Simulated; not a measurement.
# F2Se2La2, PBE: a self-consistent calculation at fixed positions

Program: an electronic-structure code (development build), plane waves with its own PAW datasets. The cell is a known structure type with other elements put in, then strained and with its atoms displaced. It was generated, and needn't be a real material.

## Input

Lengths are in Å, energies in eV and positions fractional. Keys for the starting density, mixing and convergence are left out.

```yaml
crystal:
  lattice:
    - [4.183737, 0.007938, -0.013352]
    - [0.007938, 4.091074, 0.042062]
    - [-0.023341, 0.07353, 7.098956]
  atoms:
    - { symbol: F, position: [0.706182, 0.204759, 0.974732] }
    - { symbol: F, position: [0.256584, 0.832739, 0.984118] }
    - { symbol: Se, position: [0.252876, 0.323844, 0.637412] }
    - { symbol: Se, position: [0.774909, 0.735379, 0.365619] }
    - { symbol: La, position: [0.268979, 0.228593, 0.240679] }
    - { symbol: La, position: [0.79679, 0.685504, 0.715703] }
kpoints:
  mp_grid: { grid: [4, 5, 3], shift: [0.0, 0.5, 0.5] }
magnetization:
  spin_polarized: false
scf:
  occupations: { method: fermi_dirac, width: 0.0667 }
  lower_state_search: "off"
hamiltonian:
  pseudopotentials: { kind: paw }
  xc: pbe
basis:
  ecutwfc: 420
```

## Result

- Free energy: -25064.2576 eV per cell, -4177.3763 eV per atom (its zero depends on the PAW datasets)
- Energy extrapolated to zero smearing: -25064.2576 eV per cell
- Valence electrons: 68
- k-points at the start of the run: 31
- Spin: not polarised

Electrons near each atom are the smooth valence density's integral over a sphere (radii in Å: F 0.96, Se 1.40, La 1.40). The spheres may overlap, only waves up to 11 Å⁻¹ are summed, and the values aren't ionic charges.

| Atom | Electrons |
|---|---|
| F 1 | 6.66 |
| F 2 | 6.67 |
| Se 3 | 15.41 |
| Se 4 | 15.37 |
| La 5 | 8.14 |
| La 6 | 8.46 |

Long-wave Fourier components of the smooth valence density, as the integral over the cell of the density times exp(-iG·r), in electrons:

| h k l | d, Å | Re | Im |
|---|---|---|---|
| 0 0 1 | 7.098 | -7.49 | 1.82 |
| 1 0 0 | 4.184 | 0.93 | -0.54 |
| 0 1 0 | 4.090 | -3.75 | 0.39 |
| 1 0 -1 | 3.615 | -11.2 | -1.97 |
| 1 0 1 | 3.594 | 4.53 | -1.44 |
| 0 1 1 | 3.576 | 17.3 | -8.30 |
| 0 0 2 | 3.549 | -1.47 | 0.33 |
| 0 1 -1 | 3.513 | 1.40 | 2.66 |
| 1 1 0 | 2.930 | -18.9 | 5.23 |
| 1 -1 0 | 2.919 | 16.6 | -3.89 |
| 1 1 1 | 2.719 | 19.1 | -1.57 |
| 1 -1 -1 | 2.718 | -19.0 | -0.75 |
| 1 0 -2 | 2.715 | 17.4 | -0.43 |
| 0 1 2 | 2.708 | -11.9 | 5.49 |

This state isn't known to be the ground state.
